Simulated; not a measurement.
# Rb2O2Co, HSE06: a self-consistent calculation at fixed positions

Program: an electronic-structure code (development build), plane waves with its own PAW datasets. The cell is a known structure type with other elements put in, at an estimated volume. It was generated, and needn't be a real material.

## Input

Lengths are in Å, energies in eV and positions fractional. Keys for the starting density, mixing and convergence are left out.

```yaml
crystal:
  lattice:
    - [0.0, 4.159151, 0.0]
    - [4.159151, 0.0, 0.0]
    - [2.079576, 2.079576, -6.562194]
  atoms:
    - { symbol: Rb, position: [0.3451, 0.3451, 0.3098] }
    - { symbol: Rb, position: [0.6549, 0.6549, 0.6902] }
    - { symbol: O, position: [0.1273, 0.1273, 0.7454] }
    - { symbol: O, position: [0.8727, 0.8727, 0.2546] }
    - { symbol: Co, position: [0.0, 0.0, 0.0], spin: 3.0 }
kpoints:
  mp_grid: { grid: [5, 5, 3], shift: [0, 0, 0] }
magnetization:
  spin_polarized: true
scf:
  occupations: { method: fermi_dirac, width: 0.0194 }
hamiltonian:
  pseudopotentials: { kind: paw }
  xc: hse06
basis:
  ecutwfc: 420
```

## Result

- Free energy: -12799.5471 eV per cell, -2559.9094 eV per atom (its zero depends on the PAW datasets)
- Energy extrapolated to zero smearing: -12799.5471 eV per cell
- Valence electrons: 47
- k-points at the start of the run: 24
- Spin: collinear
- Total spin moment of the cell: about 3.0 μB

Electrons near each atom are the smooth valence density's integral over a sphere (radii in Å: Rb 1.40, O 0.95, Co 1.39). The spheres may overlap, only waves up to 11 Å⁻¹ are summed, and the values aren't ionic charges. The spin moments are the program's own, from other spheres that don't overlap.

| Atom | Electrons | Spin moment, μB |
|---|---|---|
| Rb 1 | 7.47 | 0.00 |
| Rb 2 | 7.47 | 0.00 |
| O 3 | 5.73 | 0.22 |
| O 4 | 5.73 | 0.22 |
| Co 5 | 17.71 | 2.27 |

Long-wave Fourier components of the smooth valence density, as its integral over the cell times exp(-iG·r), in electrons:

| h k l | d, Å | Re | Im |
|---|---|---|---|
| 0 0 1 | 6.562 | 9.93 | 0.00 |
| 0 1 0 | 3.965 | 15.0 | 0.00 |
| 0 1 1 | 3.965 | 15.0 | 0.00 |
| 1 0 0 | 3.965 | 15.0 | 0.00 |
| 1 0 1 | 3.965 | 15.0 | 0.00 |
| 0 0 2 | 3.281 | -3.69 | 0.00 |
| 0 1 2 | 3.014 | 13.9 | 0.00 |
| 0 1 -1 | 3.014 | 13.9 | 0.00 |
| 1 0 2 | 3.014 | 13.9 | 0.00 |
| 1 0 -1 | 3.014 | 13.9 | 0.00 |
| 1 1 1 | 2.941 | 29.4 | 0.00 |
| 1 -1 0 | 2.941 | 29.4 | 0.00 |
| 1 1 0 | 2.684 | 8.73 | 0.00 |
| 1 1 2 | 2.684 | 8.73 | 0.00 |

This state isn't known to be the ground state. A hybrid can settle in a wrong state on a partly filled d or f shell, so these values are doubtful.
